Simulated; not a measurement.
# SbO6EuBa2, PBE: a self-consistent calculation at fixed positions

Program: an electronic-structure code (development build), plane waves with its own PAW datasets. The cell is strained, with displaced atoms. It was generated, and needn't be a real material.

## Input

Lengths are in Å, energies in eV and positions fractional. Keys for the starting density, mixing and convergence are left out.

```yaml
crystal:
  lattice:
    - [0.116814, 4.11842, 4.211747]
    - [4.223711, 0.109305, 4.219256]
    - [4.306405, 4.208622, 0.026611]
  atoms:
    - { symbol: Sb, position: [0.988407, 0.000267, 0.987221] }
    - { symbol: O, position: [0.790635, 0.242569, 0.221916] }
    - { symbol: O, position: [0.215815, 0.760725, 0.251337] }
    - { symbol: O, position: [0.227633, 0.752626, 0.788919] }
    - { symbol: O, position: [0.76063, 0.252801, 0.766022] }
    - { symbol: O, position: [0.250294, 0.240808, 0.75632] }
    - { symbol: O, position: [0.767221, 0.763674, 0.225435] }
    - { symbol: Eu, position: [0.499036, 0.506179, 0.488135] }
    - { symbol: Ba, position: [0.242297, 0.254577, 0.267682] }
    - { symbol: Ba, position: [0.737938, 0.75479, 0.761994] }
kpoints:
  mp_grid: { grid: [4, 4, 4], shift: [0.0, 0.0, 0.0] }
magnetization:
  spin_polarized: false
scf:
  occupations: { method: fermi_dirac, width: 0.021 }
  lower_state_search: "off"
hamiltonian:
  pseudopotentials: { kind: paw }
  xc: pbe
basis:
  ecutwfc: 420
```

## Result

- Free energy: -30557.1797 eV per cell, -3055.7180 eV per atom (its zero depends on the PAW datasets)
- Energy extrapolated to zero smearing: -30557.1679 eV per cell
- Valence electrons: 88
- k-points at the start of the run: 36
- Spin: not polarised

Electrons near each atom are the smooth valence density's integral over a sphere (radii in Å: Sb 1.40, O 0.95, Eu 1.40, Ba 1.40). The spheres may overlap, only waves up to 11 Å⁻¹ are summed, and the values aren't ionic charges.

| Atom | Electrons |
|---|---|
| Sb 1 | 14.31 |
| O 2 | 5.71 |
| O 3 | 5.73 |
| O 4 | 5.79 |
| O 5 | 5.82 |
| O 6 | 5.70 |
| O 7 | 5.78 |
| Eu 8 | 15.18 |
| Ba 9 | 7.39 |
| Ba 10 | 7.39 |

Long-wave Fourier components of the smooth valence density, as its integral over the cell times exp(-iG·r), in electrons:

| h k l | d, Å | Re | Im |
|---|---|---|---|
| 1 1 1 | 4.914 | 1.28 | 1.03 |
| 0 0 1 | 4.873 | 2.10 | -0.09 |
| 0 1 0 | 4.744 | -0.14 | 0.46 |
| 1 0 0 | 4.733 | 2.53 | 0.67 |
| 0 1 1 | 4.203 | 22.9 | 2.28 |
| 1 1 0 | 4.202 | 22.5 | 0.62 |
| 1 0 1 | 4.105 | 22.5 | 1.80 |
| 1 1 2 | 3.010 | 16.3 | 4.18 |
| 1 2 1 | 2.983 | 15.8 | 0.92 |
| 1 0 -1 | 2.960 | 16.5 | 2.66 |
| 2 1 1 | 2.943 | 15.7 | 1.36 |
| 0 1 -1 | 2.930 | 15.5 | -0.40 |
| 1 -1 0 | 2.869 | 15.5 | 0.86 |
| 1 2 2 | 2.570 | -1.79 | 1.24 |

This state isn't known to be the ground state.
